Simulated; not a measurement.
# Pt4Nb2, PBE: a self-consistent calculation at fixed positions

Program: an electronic-structure code (development build), plane waves with its own PAW datasets. The cell is strained, with displaced atoms. It was generated, and needn't be a real material.

## Input

Lengths are in Å, energies in eV and positions fractional. Keys for the starting density, mixing and convergence are left out.

```yaml
crystal:
  lattice:
    - [2.77904, -3.8e-05, 3.922591]
    - [2.778963, 0.000441, -3.922536]
    - [1.389786, 4.195885, -1.961524]
  atoms:
    - { symbol: Pt, position: [0.493558, 0.140483, 0.678925] }
    - { symbol: Pt, position: [0.000499, 0.659634, 0.68117] }
    - { symbol: Pt, position: [0.01137, 0.342653, 0.31915] }
    - { symbol: Pt, position: [0.489632, 0.852858, 0.315948] }
    - { symbol: Nb, position: [0.002986, 0.013602, 0.010853] }
    - { symbol: Nb, position: [0.495868, 0.501053, 0.999159] }
kpoints:
  mp_grid: { grid: [4, 5, 4], shift: [0.5, 0.0, 0.5] }
magnetization:
  spin_polarized: false
scf:
  occupations: { method: fermi_dirac }
  lower_state_search: "off"
hamiltonian:
  pseudopotentials: { kind: paw }
  xc: pbe
basis:
  ecutwfc: 420
```

## Result

- Free energy: -59200.4533 eV per cell, -9866.7422 eV per atom (its zero depends on the PAW datasets)
- Energy extrapolated to zero smearing: -59200.4020 eV per cell
- Valence electrons: 98
- k-points at the start of the run: 40
- Spin: not polarised

Electrons near each atom are the smooth valence density's integral over a sphere (radii in Å: Pt 1.40, Nb 1.40). The spheres may overlap, only waves up to 11 Å⁻¹ are summed, and the values aren't ionic charges.

| Atom | Electrons |
|---|---|
| Pt 1 | 17.25 |
| Pt 2 | 17.25 |
| Pt 3 | 17.26 |
| Pt 4 | 17.27 |
| Nb 5 | 11.60 |
| Nb 6 | 11.59 |

Long-wave Fourier components of the smooth valence density, as the integral over the cell of the density times exp(-iG·r), in electrons:

| h k l | d, Å | Re | Im |
|---|---|---|---|
| 1 0 0 | 4.535 | 0.01 | -3.00 |
| 0 0 1 | 4.196 | -4.78 | -0.75 |
| 0 1 1 | 3.990 | -2.18 | -0.78 |
| 0 1 0 | 3.989 | 1.97 | -0.26 |
| 1 -1 -1 | 3.554 | -9.08 | 1.55 |
| 1 -1 0 | 3.553 | -12.4 | 0.69 |
| 1 0 1 | 3.080 | -1.04 | 0.16 |
| 1 0 -1 | 3.080 | 0.88 | 0.85 |
| 1 1 1 | 2.638 | -7.00 | -1.22 |
| 1 1 0 | 2.638 | -11.0 | -0.86 |
| 0 1 2 | 2.381 | -0.25 | -2.16 |
| 0 1 -1 | 2.381 | 0.32 | -0.21 |
| 1 -2 -1 | 2.366 | 0.23 | 0.61 |
| 1 -1 -2 | 2.277 | 40.2 | 0.60 |

This state isn't known to be the ground state.
